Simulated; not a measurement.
# LaBAl2Ru2, BLYP: a self-consistent calculation at fixed positions

Program: an electronic-structure code (development build), plane waves with its own PAW datasets. The cell is strained, with displaced atoms. It was generated, and needn't be a real material.

## Input

Lengths are in Å, energies in eV and positions fractional. Keys for the starting density, mixing and convergence are left out.

```yaml
crystal:
  lattice:
    - [4.111715, -0.003395, -0.000786]
    - [-0.003395, 4.106464, -0.017415]
    - [-0.001057, -0.023416, 5.539209]
  atoms:
    - { symbol: La, position: [0.999114, 0.989739, 0.502832] }
    - { symbol: B, position: [0.995715, 0.988577, 0.00142] }
    - { symbol: Al, position: [0.507132, 0.492556, 0.249439] }
    - { symbol: Al, position: [0.513309, 0.506352, 0.754524] }
    - { symbol: Ru, position: [0.013149, 0.502104, 0.999268] }
    - { symbol: Ru, position: [0.505649, 0.992396, 0.999292] }
kpoints:
  mp_grid: { grid: [5, 5, 3], shift: [0.0, 0.5, 0.0] }
magnetization:
  spin_polarized: false
scf:
  occupations: { method: fermi_dirac, width: 0.091 }
  lower_state_search: "off"
hamiltonian:
  pseudopotentials: { kind: paw }
  xc: blyp
basis:
  ecutwfc: 420
```

## Result

- Free energy: -19294.4385 eV per cell, -3215.7398 eV per atom (its zero depends on the PAW datasets)
- Energy extrapolated to zero smearing: -19294.4114 eV per cell
- Valence electrons: 52
- k-points at the start of the run: 38
- Spin: not polarised

Electrons near each atom are the smooth valence density's integral over a sphere (radii in Å: La 1.40, B 1.15, Al 1.40, Ru 1.40). The spheres may overlap, only waves up to 11 Å⁻¹ are summed, and the values aren't ionic charges.

| Atom | Electrons |
|---|---|
| La 1 | 8.31 |
| B 2 | 3.37 |
| Al 3 | 2.62 |
| Al 4 | 2.67 |
| Ru 5 | 15.74 |
| Ru 6 | 15.74 |

Long-wave Fourier components of the smooth valence density, as its integral over the cell times exp(-iG·r), in electrons:

| h k l | d, Å | Re | Im |
|---|---|---|---|
| 0 0 1 | 5.539 | 22.0 | 0.25 |
| 1 0 0 | 4.112 | 5.53 | -0.31 |
| 0 1 0 | 4.106 | 5.54 | 1.29 |
| 0 1 -1 | 3.312 | -3.06 | 0.40 |
| 1 0 -1 | 3.302 | -3.11 | -0.55 |
| 1 0 1 | 3.301 | -3.17 | -0.41 |
| 0 1 1 | 3.285 | -3.17 | 0.53 |
| 1 -1 0 | 2.908 | -12.7 | 1.10 |
| 1 1 0 | 2.903 | -12.7 | 1.14 |
| 0 0 2 | 2.769 | 21.7 | 0.04 |
| 1 -1 1 | 2.581 | -18.5 | 1.37 |
| 1 1 -1 | 2.578 | -18.5 | 0.65 |
| 1 -1 -1 | 2.569 | -18.3 | 1.42 |
| 1 1 1 | 2.565 | -18.3 | 0.58 |

This state isn't known to be the ground state.
